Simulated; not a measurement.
# S4I4P4, PBE: a self-consistent calculation at fixed positions

Program: an electronic-structure code (development build), plane waves with its own PAW datasets. The cell is a known structure type with other elements put in, then strained and with its atoms displaced. It was generated, and needn't be a real material.

## Input

Lengths are in Å, energies in eV and positions fractional. Keys for the starting density, mixing and convergence are left out.

```yaml
crystal:
  lattice:
    - [8.385989, -0.200004, -0.152439]
    - [-0.094786, 3.96887, 0.069937]
    - [-0.794124, 0.177754, 9.118505]
  atoms:
    - { symbol: S, position: [0.114973, 0.08479, 0.184171] }
    - { symbol: S, position: [0.426365, 0.53142, 0.32555] }
    - { symbol: S, position: [0.917003, 0.975707, 0.825944] }
    - { symbol: S, position: [0.597099, 0.437757, 0.67547] }
    - { symbol: I, position: [0.261268, 0.431097, 0.91318] }
    - { symbol: I, position: [0.21604, 0.962095, 0.5967] }
    - { symbol: I, position: [0.716448, 0.488214, 0.069695] }
    - { symbol: I, position: [0.778495, 0.025507, 0.419855] }
    - { symbol: P, position: [0.352206, 0.09875, 0.159721] }
    - { symbol: P, position: [0.147939, 0.646358, 0.360153] }
    - { symbol: P, position: [0.646702, 0.837353, 0.854451] }
    - { symbol: P, position: [0.88238, 0.35072, 0.655194] }
kpoints:
  mp_grid: { grid: [2, 5, 2], shift: [0.0, 0.0, 0.0] }
magnetization:
  spin_polarized: false
scf:
  occupations: { method: fermi_dirac }
  lower_state_search: "off"
hamiltonian:
  pseudopotentials: { kind: paw }
  xc: pbe
basis:
  ecutwfc: 420
```

## Result

- Free energy: -36681.4627 eV per cell, -3056.7886 eV per atom (its zero depends on the PAW datasets)
- Energy extrapolated to zero smearing: -36681.4610 eV per cell
- Valence electrons: 112
- k-points at the start of the run: 12
- Spin: not polarised

Electrons near each atom are the smooth valence density's integral over a sphere (radii in Å: S 1.32, I 1.40, P 1.39). The spheres may overlap, only waves up to 11 Å⁻¹ are summed, and the values aren't ionic charges.

| Atom | Electrons |
|---|---|
| S 1 | 5.47 |
| S 2 | 5.15 |
| S 3 | 5.35 |
| S 4 | 5.17 |
| I 5 | 15.07 |
| I 6 | 15.07 |
| I 7 | 15.14 |
| I 8 | 15.06 |
| P 9 | 4.59 |
| P 10 | 4.23 |
| P 11 | 4.40 |
| P 12 | 4.37 |

Long-wave Fourier components of the smooth valence density, as its integral over the cell times exp(-iG·r), in electrons:

| h k l | d, Å | Re | Im |
|---|---|---|---|
| 0 0 1 | 9.099 | 0.52 | 2.83 |
| 1 0 0 | 8.335 | 1.73 | -0.93 |
| 1 0 -1 | 6.490 | -16.9 | -2.87 |
| 1 0 1 | 5.851 | 3.12 | 2.42 |
| 0 0 2 | 4.549 | 12.6 | 1.09 |
| 1 0 -2 | 4.179 | 2.00 | 4.23 |
| 2 0 0 | 4.168 | -43.2 | -5.11 |
| 0 1 0 | 3.964 | 0.78 | -6.43 |
| 2 0 -1 | 3.947 | -3.89 | -1.37 |
| 1 0 2 | 3.830 | -1.72 | 5.18 |
| 0 1 1 | 3.680 | -30.3 | -5.35 |
| 2 0 1 | 3.649 | -0.68 | -3.52 |
| 1 -1 0 | 3.643 | 14.2 | -1.23 |
| 0 1 -1 | 3.589 | -29.3 | -5.52 |

This state isn't known to be the ground state.
